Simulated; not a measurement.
# La4Pb2Cu10, a composed functional: a self-consistent calculation at fixed positions

Program: an electronic-structure code (development build), plane waves with its own PAW datasets. The cell is a known structure type with other elements put in, then strained and with its atoms displaced. It was generated, and needn't be a real material.

## Input

Lengths are in Å, energies in eV and positions fractional. Keys for the starting density, mixing and convergence are left out.

```yaml
crystal:
  lattice:
    - [4.502383, 0.043779, -0.026482]
    - [2.170278, -8.137809, -0.012114]
    - [0.053324, 0.001228, -9.095623]
  atoms:
    - { symbol: La, position: [0.811807, 0.406112, 0.744375] }
    - { symbol: La, position: [0.213732, 0.585651, 0.259296] }
    - { symbol: La, position: [0.010217, 0.009538, 0.995739] }
    - { symbol: La, position: [0.013395, 0.002275, 0.504391] }
    - { symbol: Pb, position: [0.452873, 0.110171, 0.74093] }
    - { symbol: Pb, position: [0.575961, 0.891701, 0.248953] }
    - { symbol: Cu, position: [0.202119, 0.620913, 0.896013] }
    - { symbol: Cu, position: [0.832861, 0.377137, 0.400006] }
    - { symbol: Cu, position: [0.813254, 0.363756, 0.122455] }
    - { symbol: Cu, position: [0.179385, 0.621803, 0.608578] }
    - { symbol: Cu, position: [0.350068, 0.30456, 0.996351] }
    - { symbol: Cu, position: [0.65063, 0.688555, 0.480682] }
    - { symbol: Cu, position: [0.668999, 0.687722, 0.021143] }
    - { symbol: Cu, position: [0.331327, 0.313465, 0.521785] }
    - { symbol: Cu, position: [0.6403, 0.785166, 0.743611] }
    - { symbol: Cu, position: [0.396243, 0.191868, 0.251176] }
kpoints:
  mp_grid: { grid: [4, 3, 2], shift: [0.5, 0.5, 0.0] }
magnetization:
  spin_polarized: false
scf:
  occupations: { method: fermi_dirac }
  lower_state_search: "off"
hamiltonian:
  pseudopotentials: { kind: paw }
  xc:
    exchange: { pbe: { weight: 1.0, kappa: 0.457, mu: 0.119 } }
    correlation: pbesol
basis:
  ecutwfc: 420
```

## Result

- Free energy: -113933.6266 eV per cell, -7120.8517 eV per atom (its zero depends on the PAW datasets)
- Energy extrapolated to zero smearing: -113933.4815 eV per cell
- Valence electrons: 262
- k-points at the start of the run: 12
- Spin: not polarised

Electrons near each atom are the smooth valence density's integral over a sphere (radii in Å: La 1.40, Pb 1.40, Cu 1.40). The spheres may overlap, only waves up to 11 Å⁻¹ are summed, and the values aren't ionic charges.

| Atom | Electrons |
|---|---|
| La 1 | 8.24 |
| La 2 | 8.25 |
| La 3 | 8.15 |
| La 4 | 8.15 |
| Pb 5 | 12.32 |
| Pb 6 | 12.32 |
| Cu 7 | 18.41 |
| Cu 8 | 18.51 |
| Cu 9 | 18.44 |
| Cu 10 | 18.48 |
| Cu 11 | 18.48 |
| Cu 12 | 18.55 |
| Cu 13 | 18.46 |
| Cu 14 | 18.59 |
| Cu 15 | 18.38 |
| Cu 16 | 18.47 |

Long-wave Fourier components of the smooth valence density, as its integral over the cell times exp(-iG·r), in electrons:

| h k l | d, Å | Re | Im |
|---|---|---|---|
| 0 0 1 | 9.095 | -3.64 | -2.06 |
| 0 1 0 | 8.159 | -45.4 | -1.99 |
| 0 1 -1 | 6.074 | 37.3 | 1.00 |
| 0 1 1 | 6.073 | -32.4 | -2.14 |
| 0 0 2 | 4.548 | 24.5 | -7.32 |
| 1 0 0 | 4.361 | -34.6 | 2.08 |
| 1 1 0 | 4.318 | -46.7 | 0.89 |
| 0 2 0 | 4.079 | -53.4 | -5.63 |
| 0 1 -2 | 3.972 | -31.3 | 0.11 |
| 0 1 2 | 3.972 | -39.3 | -0.14 |
| 1 0 1 | 3.950 | 13.7 | 2.58 |
| 1 1 1 | 3.918 | -17.7 | 3.97 |
| 1 0 -1 | 3.915 | -19.5 | -1.92 |
| 1 1 -1 | 3.884 | 25.4 | 2.72 |

This state isn't known to be the ground state.
